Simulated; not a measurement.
# O6HfNa2H6, a composed functional: a self-consistent calculation at fixed positions

Program: an electronic-structure code (development build), plane waves with its own PAW datasets. The cell is disordered. It was generated, and needn't be a real material.

## Input

Lengths are in Å, energies in eV and positions fractional. Keys for the starting density, mixing and convergence are left out.

```yaml
crystal:
  lattice:
    - [5.792896, -0.078123, -0.83882]
    - [0.037794, 5.771815, 0.578143]
    - [-0.60872, 0.70024, 5.001024]
  atoms:
    - { symbol: O, position: [0.261861, 0.888311, 0.471108] }
    - { symbol: O, position: [0.430554, 0.609208, 0.699509] }
    - { symbol: O, position: [0.638686, 0.993145, 0.643895] }
    - { symbol: O, position: [0.640785, 0.39572, 0.150084] }
    - { symbol: O, position: [0.847022, 0.197213, 0.481356] }
    - { symbol: O, position: [0.402482, 0.172617, 0.344902] }
    - { symbol: Hf, position: [0.768135, 0.858353, 0.202402] }
    - { symbol: Na, position: [0.240742, 0.605788, 0.109654] }
    - { symbol: Na, position: [0.275799, 0.175669, 0.797297] }
    - { symbol: H, position: [0.041355, 0.877089, 0.641176] }
    - { symbol: H, position: [0.06934, 0.119863, 0.359337] }
    - { symbol: H, position: [0.778209, 0.463277, 0.490755] }
    - { symbol: H, position: [0.011407, 0.471643, 0.473142] }
    - { symbol: H, position: [0.622169, 0.294415, 0.56159] }
    - { symbol: H, position: [0.020688, 0.212189, 0.075955] }
kpoints:
  mp_grid: { grid: [3, 3, 4], shift: [0.0, 0.0, 0.5] }
magnetization:
  spin_polarized: false
scf:
  occupations: { method: fermi_dirac }
  lower_state_search: "off"
hamiltonian:
  pseudopotentials: { kind: paw }
  xc: { exchange: r2scan, correlation: pbe }
basis:
  ecutwfc: 500
```

## Result

- Free energy: -22187.6370 eV per cell, -1479.1758 eV per atom (its zero depends on the PAW datasets)
- Energy extrapolated to zero smearing: -22187.5233 eV per cell
- Valence electrons: 86
- k-points at the start of the run: 18
- Spin: not polarised

Electrons near each atom are the smooth valence density's integral over a sphere (radii in Å: O 0.95, Hf 1.40, Na 1.40, H 0.66). The spheres may overlap, only waves up to 11 Å⁻¹ are summed, and the values aren't ionic charges.

| Atom | Electrons |
|---|---|
| O 1 | 5.36 |
| O 2 | 5.32 |
| O 3 | 5.38 |
| O 4 | 5.34 |
| O 5 | 5.43 |
| O 6 | 5.38 |
| Hf 7 | 23.32 |
| Na 8 | 8.22 |
| Na 9 | 8.26 |
| H 10 | 0.52 |
| H 11 | 0.48 |
| H 12 | 0.51 |
| H 13 | 0.52 |
| H 14 | 0.42 |
| H 15 | 0.56 |

Long-wave Fourier components of the smooth valence density, as its integral over the cell times exp(-iG·r), in electrons:

| h k l | d, Å | Re | Im |
|---|---|---|---|
| 1 0 0 | 5.646 | -9.19 | 9.14 |
| 0 1 0 | 5.634 | 16.2 | 7.10 |
| 0 0 1 | 4.770 | -3.48 | -19.1 |
| 1 0 -1 | 4.235 | -19.3 | 5.97 |
| 0 1 1 | 4.159 | 3.96 | 2.66 |
| 1 1 0 | 4.076 | -6.15 | 14.9 |
| 1 -1 0 | 3.906 | 11.6 | 10.0 |
| 1 -1 -1 | 3.719 | 7.87 | 10.8 |
| 0 1 -1 | 3.278 | -21.4 | 10.3 |
| 1 0 1 | 3.246 | 19.5 | -4.88 |
| 1 1 -1 | 3.128 | -19.1 | 4.37 |
| 1 1 1 | 3.070 | 10.7 | 12.6 |
| 2 0 0 | 2.823 | -30.2 | 7.45 |
| 0 2 0 | 2.817 | -4.34 | 3.29 |

This state isn't known to be the ground state.
